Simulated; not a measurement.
# O2GaLi, r2SCAN: a self-consistent calculation at fixed positions

Program: an electronic-structure code (development build), plane waves with its own PAW datasets. The cell is strained, with displaced atoms. It was generated, and needn't be a real material.

## Input

Lengths are in Å, energies in eV and positions fractional. Keys for the starting density, mixing and convergence are left out.

```yaml
crystal:
  lattice:
    - [3.012404, 0.012577, 0.074382]
    - [-1.49531, 2.583321, -0.016535]
    - [-1.379372, 0.89642, 4.67044]
  atoms:
    - { symbol: O, position: [0.230053, 0.75288, 0.72289] }
    - { symbol: O, position: [0.76334, 0.25185, 0.271599] }
    - { symbol: Ga, position: [0.504737, 0.505743, 0.500655] }
    - { symbol: Li, position: [0.993175, 0.996202, 0.995391] }
kpoints:
  mp_grid: { grid: [7, 7, 4], shift: [0.0, 0.0, 0.0] }
magnetization:
  spin_polarized: false
scf:
  occupations: { method: fermi_dirac }
  lower_state_search: "off"
hamiltonian:
  pseudopotentials: { kind: paw }
  xc: r2scan
basis:
  ecutwfc: 500
```

## Result

- Free energy: -5135.9601 eV per cell, -1283.9900 eV per atom (its zero depends on the PAW datasets)
- Energy extrapolated to zero smearing: -5135.9601 eV per cell
- Valence electrons: 28
- k-points at the start of the run: 99
- Spin: not polarised

Electrons near each atom are the smooth valence density's integral over a sphere (radii in Å: O 0.95, Ga 1.40, Li 1.40). The spheres may overlap, only waves up to 11 Å⁻¹ are summed, and the values aren't ionic charges.

| Atom | Electrons |
|---|---|
| O 1 | 5.77 |
| O 2 | 5.76 |
| Ga 3 | 12.67 |
| Li 4 | 3.18 |

Long-wave Fourier components of the smooth valence density, as the integral over the cell of the density times exp(-iG·r), in electrons:

| h k l | d, Å | Re | Im |
|---|---|---|---|
| 0 0 1 | 4.696 | -10.1 | 0.07 |
| 1 0 0 | 2.591 | -5.72 | 0.34 |
| 0 1 0 | 2.539 | -6.48 | 0.34 |
| 1 -1 -1 | 2.534 | -6.14 | -0.09 |
| 1 -1 0 | 2.462 | 1.97 | -0.20 |
| 0 1 1 | 2.443 | 2.02 | -0.25 |
| 1 0 -1 | 2.407 | 1.99 | -0.21 |
| 0 0 2 | 2.348 | 2.46 | -0.21 |
| 1 0 1 | 2.152 | 15.4 | 0.11 |
| 0 1 -1 | 2.070 | 15.0 | -0.44 |
| 1 -1 -2 | 2.054 | 14.9 | 0.05 |
| 1 -1 1 | 1.943 | -3.89 | 0.13 |
| 0 1 2 | 1.922 | -3.62 | 0.46 |
| 1 0 -2 | 1.867 | -4.11 | 0.11 |

This state isn't known to be the ground state.
